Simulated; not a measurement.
# Ba4Cl4In4Pt16, r2SCAN: a self-consistent calculation at fixed positions

Program: an electronic-structure code (development build), plane waves with its own PAW datasets. The cell is disordered. It was generated, and needn't be a real material.

## Input

Lengths are in Å, energies in eV and positions fractional. Keys for the starting density, mixing and convergence are left out.

```yaml
crystal:
  lattice:
    - [6.850338, -1.717219, -1.698412]
    - [1.626435, 11.227819, 0.216979]
    - [0.908464, 1.441695, 8.551233]
  atoms:
    - { symbol: Ba, position: [0.975363, 0.786057, 0.668192] }
    - { symbol: Ba, position: [0.647649, 0.943778, 0.251136] }
    - { symbol: Ba, position: [0.084374, 0.52746, 0.158631] }
    - { symbol: Ba, position: [0.134207, 0.838723, 0.264717] }
    - { symbol: Cl, position: [0.79846, 0.482094, 0.875003] }
    - { symbol: Cl, position: [0.368979, 0.182186, 0.00745] }
    - { symbol: Cl, position: [0.139541, 0.320633, 0.990847] }
    - { symbol: Cl, position: [0.055062, 0.102812, 0.128743] }
    - { symbol: In, position: [0.852037, 0.477847, 0.475648] }
    - { symbol: In, position: [0.344284, 0.922866, 0.92043] }
    - { symbol: In, position: [0.524634, 0.447534, 0.244044] }
    - { symbol: In, position: [0.347217, 0.111074, 0.346976] }
    - { symbol: Pt, position: [0.09718, 0.22697, 0.67312] }
    - { symbol: Pt, position: [0.432163, 0.901967, 0.578288] }
    - { symbol: Pt, position: [0.605183, 0.354875, 0.686858] }
    - { symbol: Pt, position: [0.679145, 0.244665, 0.448947] }
    - { symbol: Pt, position: [0.453863, 0.440738, 0.915779] }
    - { symbol: Pt, position: [0.730905, 0.849086, 0.925698] }
    - { symbol: Pt, position: [0.732207, 0.674219, 0.202778] }
    - { symbol: Pt, position: [0.594962, 0.605798, 0.592459] }
    - { symbol: Pt, position: [0.271907, 0.44106, 0.525889] }
    - { symbol: Pt, position: [0.103435, 0.507847, 0.756005] }
    - { symbol: Pt, position: [0.833822, 0.187856, 0.881595] }
    - { symbol: Pt, position: [0.433205, 0.122152, 0.683937] }
    - { symbol: Pt, position: [0.978255, 0.132117, 0.396361] }
    - { symbol: Pt, position: [0.761517, 0.299911, 0.138649] }
    - { symbol: Pt, position: [0.351863, 0.675813, 0.90202] }
    - { symbol: Pt, position: [0.771631, 0.032997, 0.662372] }
kpoints:
  mp_grid: { grid: [3, 2, 2], shift: [0.0, 0.5, 0.5] }
magnetization:
  spin_polarized: false
scf:
  occupations: { method: fermi_dirac }
  lower_state_search: "off"
hamiltonian:
  pseudopotentials: { kind: paw }
  xc: r2scan
basis:
  ecutwfc: 500
```

## Result

- Free energy: -251225.8134 eV per cell, -8972.3505 eV per atom (its zero depends on the PAW datasets)
- Energy extrapolated to zero smearing: -251225.4536 eV per cell
- Valence electrons: 408
- k-points at the start of the run: 6
- Spin: not polarised

Electrons near each atom are the smooth valence density's integral over a sphere (radii in Å: Ba 1.40, Cl 1.28, In 1.40, Pt 1.40). The spheres may overlap, only waves up to 11 Å⁻¹ are summed, and the values aren't ionic charges.

| Atom | Electrons |
|---|---|
| Ba 1 | 7.35 |
| Ba 2 | 7.36 |
| Ba 3 | 7.39 |
| Ba 4 | 7.36 |
| Cl 5 | 6.27 |
| Cl 6 | 6.22 |
| Cl 7 | 6.30 |
| Cl 8 | 6.32 |
| In 9 | 11.42 |
| In 10 | 11.37 |
| In 11 | 11.41 |
| In 12 | 11.42 |
| Pt 13 | 16.68 |
| Pt 14 | 16.79 |
| Pt 15 | 16.89 |
| Pt 16 | 16.89 |
| Pt 17 | 16.79 |
| Pt 18 | 16.77 |
| Pt 19 | 16.83 |
| Pt 20 | 16.71 |
| Pt 21 | 16.77 |
| Pt 22 | 16.85 |
| Pt 23 | 16.76 |
| Pt 24 | 16.78 |
| Pt 25 | 16.80 |
| Pt 26 | 16.76 |
| Pt 27 | 16.75 |
| Pt 28 | 16.82 |

Long-wave Fourier components of the smooth valence density, as its integral over the cell times exp(-iG·r), in electrons:

| h k l | d, Å | Re | Im |
|---|---|---|---|
| 0 1 0 | 11.095 | -18.4 | -58.6 |
| 0 0 1 | 8.447 | -19.1 | 55.2 |
| 0 1 1 | 7.407 | -2.56 | 24.8 |
| 1 0 0 | 7.139 | -35.7 | 32.9 |
| 1 -1 0 | 6.211 | -3.81 | 19.9 |
| 0 1 -1 | 6.195 | -15.6 | 29.3 |
| 1 0 -1 | 5.919 | -16.4 | 15.6 |
| 1 1 0 | 5.816 | 17.4 | -13.0 |
| 1 -1 -1 | 5.686 | 35.7 | 29.3 |
| 0 2 0 | 5.548 | 8.75 | -5.93 |
| 0 2 1 | 5.084 | -29.9 | 32.1 |
| 1 0 1 | 5.081 | 21.5 | -18.8 |
| 1 1 -1 | 4.856 | 29.5 | 11.0 |
| 1 1 1 | 4.726 | -11.8 | -1.67 |

This state isn't known to be the ground state.
